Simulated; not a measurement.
# Si2Au2Yb2, r2SCAN +U: a self-consistent calculation at fixed positions

Program: an electronic-structure code (development build), plane waves with its own PAW datasets. The cell matches entry 8103429 of the Crystallography Open Database, at 1.046 times its volume per atom.

## Input

Lengths are in Å, energies in eV and positions fractional. Keys for the starting density, mixing and convergence are left out.

```yaml
crystal:
  lattice:
    - [-2.23199612, 3.56500085, 3.84368311]
    - [2.23199612, -3.56500085, 3.84368311]
    - [2.23199612, 3.56500085, -3.84368311]
  atoms:
    - { symbol: Si, position: [0.656, 0.341, 0.315] }
    - { symbol: Si, position: [0.026, 0.341, 0.685] }
    - { symbol: Au, position: [0.2275, 0.0057, 0.2218] }
    - { symbol: Au, position: [0.7839, 0.0057, 0.7782] }
    - { symbol: Yb, position: [0.6371, 0.6371, 0.0] }
    - { symbol: Yb, position: [0.2077, 0.7077, 0.5] }
kpoints:
  mp_grid: { grid: [4, 5, 5], shift: [0.0, 0.5, 0.5] }
magnetization:
  spin_polarized: true
scf:
  occupations: { method: fermi_dirac }
hamiltonian:
  pseudopotentials: { kind: paw }
  xc: r2scan
  hubbard: { projectors: atomic, sites: [{ species: Yb, l: f, u_eff: 6.58 }] }
basis:
  ecutwfc: 500
```

## Result

- Free energy: -55220.7657 eV per cell, -9203.4609 eV per atom (its zero depends on the PAW datasets)
- Energy extrapolated to zero smearing: -55220.7333 eV per cell
- Valence electrons: 94
- k-points at the start of the run: 51
- Spin: collinear, with every site's spin moment under 0.01 μB

Electrons near each atom are the smooth valence density's integral over a sphere (radii in Å: Si 1.40, Au 1.40, Yb 1.40). The spheres may overlap, only waves up to 11 Å⁻¹ are summed, and the values aren't ionic charges.

| Atom | Electrons |
|---|---|
| Si 1 | 3.35 |
| Si 2 | 3.35 |
| Au 3 | 18.00 |
| Au 4 | 18.00 |
| Yb 5 | 22.16 |
| Yb 6 | 22.14 |

Long-wave Fourier components of the smooth valence density, as its integral over the cell times exp(-iG·r), in electrons:

| h k l | d, Å | Re | Im |
|---|---|---|---|
| 0 1 -1 | 5.228 | -1.25 | -2.64 |
| 1 0 0 | 5.228 | -1.25 | -2.64 |
| 0 1 0 | 3.860 | 8.99 | 28.2 |
| 1 0 -1 | 3.860 | 8.99 | 28.2 |
| 1 1 -1 | 3.844 | 7.51 | -26.7 |
| 1 -1 0 | 3.784 | 3.41 | 0.00 |
| 0 0 1 | 3.784 | 3.41 | 0.00 |
| 1 -1 1 | 3.565 | 8.76 | 0.00 |
| 0 2 -1 | 2.696 | 14.9 | -8.25 |
| 1 1 0 | 2.696 | 14.9 | -8.25 |
| 1 1 -2 | 2.696 | 14.9 | -8.25 |
| 2 0 -1 | 2.696 | 14.9 | -8.25 |
| 1 -2 1 | 2.619 | -32.5 | -27.6 |
| 2 -1 0 | 2.619 | -32.5 | 27.6 |

This state isn't known to be the ground state.
